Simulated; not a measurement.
# Ti2Pr2Ge2, a composed functional: a self-consistent calculation at fixed positions

Program: an electronic-structure code (development build), plane waves with its own PAW datasets. The cell is strained, with displaced atoms. It was generated, and needn't be a real material.

## Input

Lengths are in Å, energies in eV and positions fractional. Keys for the starting density, mixing and convergence are left out.

```yaml
crystal:
  lattice:
    - [4.121981, 0.005946, -0.006771]
    - [0.005946, 4.200201, 0.024157]
    - [-0.012946, 0.046189, 7.677753]
  atoms:
    - { symbol: Ti, position: [0.7098, 0.309646, 0.981793] }
    - { symbol: Ti, position: [0.227448, 0.68681, 0.993257] }
    - { symbol: Pr, position: [0.285883, 0.256217, 0.624783] }
    - { symbol: Pr, position: [0.753647, 0.729651, 0.368181] }
    - { symbol: Ge, position: [0.282552, 0.157568, 0.219867] }
    - { symbol: Ge, position: [0.759631, 0.75604, 0.760053] }
kpoints:
  mp_grid: { grid: [5, 4, 3], shift: [0.0, 0.5, 0.5] }
magnetization:
  spin_polarized: false
scf:
  occupations: { method: fermi_dirac }
  lower_state_search: "off"
hamiltonian:
  pseudopotentials: { kind: paw }
  xc: { exchange: { rpw86: 0.44, b88: 0.56 }, correlation: pbe }
basis:
  ecutwfc: 420
```

## Result

- Free energy: -27604.1430 eV per cell, -4600.6905 eV per atom (its zero depends on the PAW datasets)
- Energy extrapolated to zero smearing: -27603.6819 eV per cell
- Valence electrons: 78
- k-points at the start of the run: 30
- Spin: not polarised

Electrons near each atom are the smooth valence density's integral over a sphere (radii in Å: Ti 1.40, Pr 1.40, Ge 1.40). The spheres may overlap, only waves up to 11 Å⁻¹ are summed, and the values aren't ionic charges.

| Atom | Electrons |
|---|---|
| Ti 1 | 10.96 |
| Ti 2 | 10.91 |
| Pr 3 | 10.50 |
| Pr 4 | 10.47 |
| Ge 5 | 13.14 |
| Ge 6 | 13.21 |

Long-wave Fourier components of the smooth valence density, as its integral over the cell times exp(-iG·r), in electrons:

| h k l | d, Å | Re | Im |
|---|---|---|---|
| 0 0 1 | 7.677 | 9.68 | 1.59 |
| 0 1 0 | 4.200 | -1.53 | 1.73 |
| 1 0 0 | 4.122 | -4.26 | 0.23 |
| 0 0 2 | 3.839 | -4.81 | -0.03 |
| 0 1 1 | 3.703 | -13.2 | -6.28 |
| 0 1 -1 | 3.667 | 4.32 | 4.69 |
| 1 0 -1 | 3.637 | 11.2 | -2.81 |
| 1 0 1 | 3.627 | -11.8 | -0.07 |
| 1 1 0 | 2.946 | -15.9 | 1.06 |
| 1 -1 0 | 2.938 | 14.4 | -11.2 |
| 0 1 2 | 2.850 | -23.7 | -5.51 |
| 0 1 -2 | 2.817 | 2.88 | 0.77 |
| 1 0 -2 | 2.814 | 15.9 | -3.25 |
| 1 0 2 | 2.804 | -14.8 | 0.25 |

This state isn't known to be the ground state.
